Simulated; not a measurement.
# H2Y2C, r2SCAN0: a self-consistent calculation at fixed positions

Program: an electronic-structure code (development build), plane waves with its own PAW datasets. The cell matches entry 1531885 of the Crystallography Open Database, at 1.044 times its volume per atom.

## Input

Lengths are in Å, energies in eV and positions fractional. Keys for the starting density, mixing and convergence are left out.

```yaml
crystal:
  lattice:
    - [1.854217, 3.211596, 0.0]
    - [-1.854217, 3.211596, 0.0]
    - [0.0, 0.0, 6.083979]
  atoms:
    - { symbol: H, position: [0.3333, 0.3334, 0.607] }
    - { symbol: H, position: [0.6667, 0.6666, 0.393] }
    - { symbol: "Y", position: [0.3333, 0.3334, 0.2265] }
    - { symbol: "Y", position: [0.6667, 0.6666, 0.7735] }
    - { symbol: C, position: [0.0, 0.0, 0.0] }
kpoints:
  mp_grid: { grid: [4, 4, 2], shift: [0, 0, 0] }
magnetization:
  spin_polarized: false
scf:
  occupations: { method: cold, width: 0.1823 }
hamiltonian:
  pseudopotentials: { kind: paw }
  xc: r2scan0
basis:
  ecutwfc: 500
```

## Result

The hybrid ran on the mesh above. Its free energy and density were then corrected to a 6×6×3 mesh, by adding the change that an r2SCAN run showed between the two meshes.

- Free energy: -8005.4979 eV per cell, -1601.0996 eV per atom (its zero depends on the PAW datasets)
- Valence electrons: 28
- k-points at the start of the run: 14
- Spin: not polarised

Electrons near each atom are the smooth valence density's integral over a sphere (radii in Å: H 0.66, Y 1.40, C 1.06). The spheres may overlap, only waves up to 11 Å⁻¹ are summed, and the values aren't ionic charges.

| Atom | Electrons |
|---|---|
| H 1 | 0.69 |
| H 2 | 0.69 |
| Y 3 | 8.83 |
| Y 4 | 8.83 |
| C 5 | 3.67 |

Long-wave Fourier components of the smooth valence density, as its integral over the cell times exp(-iG·r), in electrons:

| h k l | d, Å | Re | Im |
|---|---|---|---|
| 0 0 1 | 6.084 | 4.95 | 0.00 |
| 0 1 0 | 3.212 | -3.78 | 0.00 |
| 1 0 0 | 3.212 | -3.78 | 0.00 |
| 1 1 0 | 3.212 | -3.78 | 0.00 |
| 0 0 2 | 3.042 | -7.27 | 0.00 |
| 0 1 1 | 2.840 | -5.32 | 0.00 |
| 0 1 -1 | 2.840 | 9.87 | 0.00 |
| 1 0 1 | 2.840 | -5.33 | 0.00 |
| 1 0 -1 | 2.840 | 9.88 | 0.00 |
| 1 1 1 | 2.840 | 9.88 | 0.00 |
| 1 1 -1 | 2.840 | -5.33 | 0.00 |
| 0 1 2 | 2.208 | 1.88 | 0.00 |
| 0 1 -2 | 2.208 | 7.25 | 0.00 |
| 1 0 2 | 2.208 | 1.87 | 0.00 |

This state isn't known to be the ground state.
